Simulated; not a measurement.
# C2Cl6F6Si2, PBEsol: a self-consistent calculation at fixed positions

Program: an electronic-structure code (development build), plane waves with its own PAW datasets. The cell is strained, with displaced atoms. It was generated, and needn't be a real material.

## Input

Lengths are in Å, energies in eV and positions fractional. Keys for the starting density, mixing and convergence are left out.

```yaml
crystal:
  lattice:
    - [5.685148, 4.587615, 0.088276]
    - [5.592848, -4.473074, 0.049137]
    - [0.212808, -0.023039, -5.976326]
  atoms:
    - { symbol: C, position: [0.349504, 0.358816, 0.242042] }
    - { symbol: C, position: [0.646491, 0.646997, 0.765385] }
    - { symbol: Cl, position: [0.304526, 0.944433, 0.203036] }
    - { symbol: Cl, position: [0.038399, 0.700757, 0.81083] }
    - { symbol: Cl, position: [0.701575, 0.055522, 0.813866] }
    - { symbol: Cl, position: [0.947676, 0.296988, 0.188139] }
    - { symbol: F, position: [0.368853, 0.365641, 0.029479] }
    - { symbol: F, position: [0.636628, 0.626938, 0.968145] }
    - { symbol: Cl, position: [0.176447, 0.173444, 0.643539] }
    - { symbol: Cl, position: [0.82635, 0.824611, 0.366199] }
    - { symbol: Si, position: [0.187807, 0.1902, 0.314037] }
    - { symbol: Si, position: [0.809658, 0.808724, 0.674836] }
    - { symbol: F, position: [0.51804, 0.292581, 0.309688] }
    - { symbol: F, position: [0.711775, 0.488741, 0.68415] }
    - { symbol: F, position: [0.474083, 0.707183, 0.682869] }
    - { symbol: F, position: [0.290701, 0.526503, 0.30962] }
kpoints:
  mp_grid: { grid: [3, 3, 3], shift: [0.0, 0.5, 0.0] }
magnetization:
  spin_polarized: false
scf:
  occupations: { method: cold, width: 0.1042 }
  lower_state_search: "off"
hamiltonian:
  pseudopotentials: { kind: paw }
  xc: pbesol
basis:
  ecutwfc: 420
```

## Result

- Free energy: -12907.3325 eV per cell, -806.7083 eV per atom (its zero depends on the PAW datasets)
- Energy extrapolated to zero smearing: -12907.3325 eV per cell
- Valence electrons: 100
- k-points at the start of the run: 14
- Spin: not polarised

Electrons near each atom are the smooth valence density's integral over a sphere (radii in Å: C 1.06, Cl 1.28, F 0.96, Si 1.40). The spheres may overlap, only waves up to 11 Å⁻¹ are summed, and the values aren't ionic charges.

| Atom | Electrons |
|---|---|
| C 1 | 6.57 |
| C 2 | 6.78 |
| Cl 3 | 6.38 |
| Cl 4 | 6.43 |
| Cl 5 | 6.35 |
| Cl 6 | 6.38 |
| F 7 | 6.96 |
| F 8 | 7.03 |
| Cl 9 | 6.34 |
| Cl 10 | 6.44 |
| Si 11 | 5.16 |
| Si 12 | 5.46 |
| F 13 | 6.94 |
| F 14 | 7.01 |
| F 15 | 6.88 |
| F 16 | 6.97 |

Long-wave Fourier components of the smooth valence density, as its integral over the cell times exp(-iG·r), in electrons:

| h k l | d, Å | Re | Im |
|---|---|---|---|
| 1 0 0 | 7.134 | -13.8 | 0.35 |
| 0 1 0 | 6.992 | -14.3 | 0.49 |
| 0 0 1 | 5.978 | 1.61 | -0.05 |
| 1 1 0 | 5.637 | -3.64 | -0.15 |
| 1 0 1 | 4.601 | -22.7 | 1.05 |
| 0 1 1 | 4.592 | -22.7 | -1.22 |
| 1 0 -1 | 4.563 | 15.7 | 0.01 |
| 1 -1 0 | 4.529 | 23.9 | -0.41 |
| 0 1 -1 | 4.497 | 14.4 | -1.06 |
| 1 1 1 | 4.150 | 14.0 | -0.21 |
| 1 1 -1 | 4.054 | -13.9 | 1.44 |
| 1 -1 -1 | 3.625 | -0.34 | -0.94 |
| 1 -1 1 | 3.596 | 0.74 | 0.70 |
| 2 0 0 | 3.567 | -8.66 | 1.69 |

This state isn't known to be the ground state.
